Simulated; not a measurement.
# S3Nb3FeO3Ba, r2SCAN: a self-consistent calculation at fixed positions

Program: an electronic-structure code (development build), plane waves with its own PAW datasets. The cell is a stack of two films. It was generated, and needn't be a real material.

## Input

Lengths are in Å, energies in eV and positions fractional. Keys for the starting density, mixing and convergence are left out.

```yaml
crystal:
  lattice:
    - [3.645325, -0.012524, -0.011405]
    - [0.012269, -3.585829, -0.022025]
    - [-0.039929, 0.078712, 12.929774]
  atoms:
    - { symbol: S, position: [0.953099, 0.587536, 0.059115] }
    - { symbol: S, position: [0.443098, 0.670913, 0.234859] }
    - { symbol: S, position: [0.962855, 0.613229, 0.418905] }
    - { symbol: Nb, position: [0.488998, 0.132581, 0.112888] }
    - { symbol: Nb, position: [0.023708, 0.180979, 0.299203] }
    - { symbol: Nb, position: [0.47787, 0.12071, 0.490251] }
    - { symbol: Fe, position: [0.553832, 0.922023, 0.863356] }
    - { symbol: O, position: [0.547919, 0.42582, 0.860034] }
    - { symbol: O, position: [0.061533, 0.949223, 0.875308] }
    - { symbol: O, position: [0.584755, 0.928662, 0.682757] }
    - { symbol: Ba, position: [0.003049, 0.403518, 0.680678] }
kpoints:
  mp_grid: { grid: [5, 5, 2], shift: [0.5, 0.5, 0.0] }
magnetization:
  spin_polarized: false
scf:
  occupations: { method: gaussian, width: 0.1249 }
  lower_state_search: "off"
hamiltonian:
  pseudopotentials: { kind: paw }
  xc: r2scan
basis:
  ecutwfc: 500
```

## Result

- Free energy: -28565.0605 eV per cell, -2596.8237 eV per atom (its zero depends on the PAW datasets)
- Energy extrapolated to zero smearing: -28565.0194 eV per cell
- Valence electrons: 101
- k-points at the start of the run: 26
- Spin: not polarised

Electrons near each atom are the smooth valence density's integral over a sphere (radii in Å: S 1.32, Nb 1.40, Fe 1.40, O 0.95, Ba 1.40). The spheres may overlap, only waves up to 11 Å⁻¹ are summed, and the values aren't ionic charges.

| Atom | Electrons |
|---|---|
| S 1 | 5.41 |
| S 2 | 5.78 |
| S 3 | 5.75 |
| Nb 4 | 11.42 |
| Nb 5 | 11.62 |
| Nb 6 | 11.16 |
| Fe 7 | 17.01 |
| O 8 | 5.69 |
| O 9 | 5.65 |
| O 10 | 5.68 |
| Ba 11 | 7.58 |

Long-wave Fourier components of the smooth valence density, as its integral over the cell times exp(-iG·r), in electrons:

| h k l | d, Å | Re | Im |
|---|---|---|---|
| 0 0 1 | 12.929 | 5.94 | 3.16 |
| 0 0 2 | 6.464 | -6.94 | 12.4 |
| 0 0 3 | 4.310 | -14.8 | 2.57 |
| 1 0 0 | 3.645 | -16.1 | 3.85 |
| 0 1 0 | 3.586 | 19.4 | -7.26 |
| 1 0 -1 | 3.514 | -0.95 | 12.8 |
| 1 0 1 | 3.503 | -15.1 | -7.90 |
| 0 1 -1 | 3.466 | 13.7 | 1.21 |
| 0 1 1 | 3.444 | -6.02 | 12.3 |
| 0 0 4 | 3.232 | -17.5 | -2.60 |
| 1 0 -2 | 3.184 | -3.51 | -1.02 |
| 1 0 2 | 3.167 | -6.54 | -0.06 |
| 0 1 -2 | 3.152 | 5.99 | -8.46 |
| 0 1 2 | 3.119 | -5.49 | 6.22 |

This state isn't known to be the ground state.
